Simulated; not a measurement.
# S8Lu4Ru4, r2SCAN: a self-consistent calculation at fixed positions

Program: an electronic-structure code (development build), plane waves with its own PAW datasets. The cell is a known structure type with other elements put in, at an estimated volume. It was generated, and needn't be a real material.

## Input

Lengths are in Å, energies in eV and positions fractional. Keys for the starting density, mixing and convergence are left out.

```yaml
crystal:
  lattice:
    - [13.026598, 0.0, 0.0]
    - [0.0, 3.873527, 0.0]
    - [0.0, 0.0, 6.182944]
  atoms:
    - { symbol: S, position: [0.4614, 0.25, 0.7631] }
    - { symbol: S, position: [0.0386, 0.75, 0.2631] }
    - { symbol: S, position: [0.9614, 0.25, 0.7369] }
    - { symbol: S, position: [0.5386, 0.75, 0.2369] }
    - { symbol: S, position: [0.2904, 0.25, 0.2282] }
    - { symbol: S, position: [0.2096, 0.75, 0.7282] }
    - { symbol: S, position: [0.7904, 0.25, 0.2718] }
    - { symbol: S, position: [0.7096, 0.75, 0.7718] }
    - { symbol: Lu, position: [0.13486, 0.25, 0.49455] }
    - { symbol: Lu, position: [0.36514, 0.75, 0.99455] }
    - { symbol: Lu, position: [0.63486, 0.25, 0.00545] }
    - { symbol: Lu, position: [0.86514, 0.75, 0.50545] }
    - { symbol: Ru, position: [0.4443, 0.25, 0.3944] }
    - { symbol: Ru, position: [0.0557, 0.75, 0.8944] }
    - { symbol: Ru, position: [0.9443, 0.25, 0.1056] }
    - { symbol: Ru, position: [0.5557, 0.75, 0.6056] }
kpoints:
  mp_grid: { grid: [2, 5, 3], shift: [0.5, 0.0, 0.5] }
magnetization:
  spin_polarized: false
scf:
  occupations: { method: fermi_dirac }
  lower_state_search: "off"
hamiltonian:
  pseudopotentials: { kind: paw }
  xc: r2scan
basis:
  ecutwfc: 500
```

## Result

- Free energy: -89801.7314 eV per cell, -5612.6082 eV per atom (its zero depends on the PAW datasets)
- Energy extrapolated to zero smearing: -89801.5058 eV per cell
- Valence electrons: 212
- k-points at the start of the run: 6
- Spin: not polarised

Electrons near each atom are the smooth valence density's integral over a sphere (radii in Å: S 1.32, Lu 1.40, Ru 1.40). The spheres may overlap, only waves up to 11 Å⁻¹ are summed, and the values aren't ionic charges.

| Atom | Electrons |
|---|---|
| S 1 | 5.65 |
| S 2 | 5.65 |
| S 3 | 5.65 |
| S 4 | 5.65 |
| S 5 | 5.64 |
| S 6 | 5.64 |
| S 7 | 5.64 |
| S 8 | 5.64 |
| Lu 9 | 22.96 |
| Lu 10 | 22.96 |
| Lu 11 | 22.96 |
| Lu 12 | 22.96 |
| Ru 13 | 15.32 |
| Ru 14 | 15.32 |
| Ru 15 | 15.32 |
| Ru 16 | 15.32 |

Long-wave Fourier components of the smooth valence density, as its integral over the cell times exp(-iG·r), in electrons:

| h k l | d, Å | Re | Im |
|---|---|---|---|
| 2 0 0 | 6.513 | 32.2 | 0.00 |
| 1 0 1 | 5.586 | -19.5 | 0.00 |
| 1 0 -1 | 5.586 | -19.5 | 0.00 |
| 2 0 1 | 4.484 | 17.6 | 0.00 |
| 2 0 -1 | 4.484 | -17.6 | 0.00 |
| 3 0 1 | 3.553 | 79.5 | 0.00 |
| 3 0 -1 | 3.553 | 79.5 | 0.00 |
| 2 1 0 | 3.329 | -33.2 | 0.00 |
| 2 -1 0 | 3.329 | 33.2 | 0.00 |
| 0 1 1 | 3.283 | -28.2 | 0.00 |
| 0 1 -1 | 3.283 | 28.2 | 0.00 |
| 4 0 0 | 3.257 | -49.5 | 0.00 |
| 1 1 1 | 3.183 | 62.3 | 0.00 |
| 1 1 -1 | 3.183 | 62.3 | 0.00 |

This state isn't known to be the ground state.
